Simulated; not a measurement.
# Ca4Cd2As4, r2SCAN: a self-consistent calculation at fixed positions

Program: an electronic-structure code (development build), plane waves with its own PAW datasets. The cell is disordered. It was generated, and needn't be a real material.

## Input

Lengths are in Å, energies in eV and positions fractional. Keys for the starting density, mixing and convergence are left out.

```yaml
crystal:
  lattice:
    - [6.454072, -0.333331, -0.057014]
    - [0.232769, 6.090104, 0.200194]
    - [-0.00543, -0.425042, 6.531026]
  atoms:
    - { symbol: Ca, position: [0.70783, 0.951548, 0.149774] }
    - { symbol: Ca, position: [0.795282, 0.900006, 0.648344] }
    - { symbol: Ca, position: [0.238645, 0.805941, 0.408944] }
    - { symbol: Ca, position: [0.014785, 0.501267, 0.051118] }
    - { symbol: Cd, position: [0.683945, 0.392683, 0.722133] }
    - { symbol: Cd, position: [0.390002, 0.725369, 0.845637] }
    - { symbol: As, position: [0.568321, 0.462666, 0.125158] }
    - { symbol: As, position: [0.232401, 0.083495, 0.046462] }
    - { symbol: As, position: [0.055771, 0.378158, 0.521389] }
    - { symbol: As, position: [0.421152, 0.245911, 0.420813] }
kpoints:
  mp_grid: { grid: [3, 3, 3], shift: [0.5, 0.5, 0.0] }
magnetization:
  spin_polarized: false
scf:
  occupations: { method: cold, width: 0.078 }
  lower_state_search: "off"
hamiltonian:
  pseudopotentials: { kind: paw }
  xc: r2scan
basis:
  ecutwfc: 500
```

## Result

- Free energy: -43284.2195 eV per cell, -4328.4219 eV per atom (its zero depends on the PAW datasets)
- Energy extrapolated to zero smearing: -43284.2197 eV per cell
- Valence electrons: 140
- k-points at the start of the run: 14
- Spin: not polarised

Electrons near each atom are the smooth valence density's integral over a sphere (radii in Å: Ca 1.40, Cd 1.40, As 1.40). The spheres may overlap, only waves up to 11 Å⁻¹ are summed, and the values aren't ionic charges.

| Atom | Electrons |
|---|---|
| Ca 1 | 8.43 |
| Ca 2 | 8.40 |
| Ca 3 | 8.47 |
| Ca 4 | 8.44 |
| Cd 5 | 18.84 |
| Cd 6 | 18.85 |
| As 7 | 14.08 |
| As 8 | 13.96 |
| As 9 | 13.96 |
| As 10 | 14.06 |

Long-wave Fourier components of the smooth valence density, as its integral over the cell times exp(-iG·r), in electrons:

| h k l | d, Å | Re | Im |
|---|---|---|---|
| 0 0 1 | 6.541 | 5.23 | 7.35 |
| 1 0 0 | 6.462 | -22.1 | -7.02 |
| 0 1 0 | 6.094 | -18.4 | -11.0 |
| 1 0 -1 | 4.613 | 1.87 | 0.31 |
| 1 0 1 | 4.582 | -23.0 | -4.11 |
| 0 1 -1 | 4.532 | 12.6 | 26.2 |
| 1 -1 0 | 4.465 | -3.33 | -9.94 |
| 1 1 0 | 4.403 | 9.91 | -15.2 |
| 0 1 1 | 4.389 | -6.91 | 4.73 |
| 1 -1 1 | 3.721 | -3.81 | -13.4 |
| 1 1 -1 | 3.701 | -3.96 | -35.5 |
| 1 -1 -1 | 3.655 | 15.1 | 11.5 |
| 1 1 1 | 3.607 | 25.1 | -1.41 |
| 0 0 2 | 3.271 | 9.96 | -11.5 |

This state isn't known to be the ground state.
